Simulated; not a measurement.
# Lu2O2S, PBE: a self-consistent calculation at fixed positions

Program: an electronic-structure code (development build), plane waves with its own PAW datasets. The cell is a known structure type with other elements put in, then strained and with its atoms displaced. It was generated, and needn't be a real material.

## Input

Lengths are in Å, energies in eV and positions fractional. Keys for the starting density, mixing and convergence are left out.

```yaml
crystal:
  lattice:
    - [3.661825, -0.033515, -0.037977]
    - [-1.859937, 3.151848, -0.0164]
    - [-0.065698, -0.070692, 6.331114]
  atoms:
    - { symbol: Lu, position: [0.33204, 0.67028, 0.283084] }
    - { symbol: Lu, position: [0.659548, 0.329416, 0.717662] }
    - { symbol: O, position: [0.330009, 0.67137, 0.642289] }
    - { symbol: O, position: [0.669718, 0.321379, 0.35636] }
    - { symbol: S, position: [0.997254, 0.995096, 0.999131] }
kpoints:
  mp_grid: { grid: [6, 6, 3], shift: [0.0, 0.5, 0.5] }
magnetization:
  spin_polarized: false
scf:
  occupations: { method: fermi_dirac }
  lower_state_search: "off"
hamiltonian:
  pseudopotentials: { kind: paw }
  xc: pbe
basis:
  ecutwfc: 420
```

## Result

- Free energy: -31512.0361 eV per cell, -6302.4072 eV per atom (its zero depends on the PAW datasets)
- Energy extrapolated to zero smearing: -31512.0361 eV per cell
- Valence electrons: 68
- k-points at the start of the run: 54
- Spin: not polarised

Electrons near each atom are the smooth valence density's integral over a sphere (radii in Å: Lu 1.40, O 0.95, S 1.32). The spheres may overlap, only waves up to 11 Å⁻¹ are summed, and the values aren't ionic charges.

| Atom | Electrons |
|---|---|
| Lu 1 | 23.20 |
| Lu 2 | 23.18 |
| O 3 | 5.81 |
| O 4 | 5.81 |
| S 5 | 5.55 |

Long-wave Fourier components of the smooth valence density, as the integral over the cell of the density times exp(-iG·r), in electrons:

| h k l | d, Å | Re | Im |
|---|---|---|---|
| 0 0 1 | 6.329 | -11.1 | 0.02 |
| 1 -1 0 | 3.187 | -20.4 | -0.38 |
| 0 0 2 | 3.164 | -31.7 | 0.17 |
| 1 0 0 | 3.136 | -19.9 | -0.43 |
| 0 1 0 | 3.134 | -18.3 | -0.02 |
| 1 -1 -1 | 2.854 | -13.5 | -0.98 |
| 1 0 -1 | 2.843 | 30.6 | 0.94 |
| 1 -1 1 | 2.839 | 31.5 | 0.76 |
| 0 1 -1 | 2.834 | -14.2 | 0.14 |
| 0 1 1 | 2.784 | 30.3 | -0.05 |
| 1 0 1 | 2.777 | -13.2 | -0.48 |
| 1 0 -2 | 2.261 | 11.9 | 0.07 |
| 1 -1 -2 | 2.253 | 19.2 | 0.80 |
| 0 1 -2 | 2.252 | 18.1 | 0.08 |

This state isn't known to be the ground state.
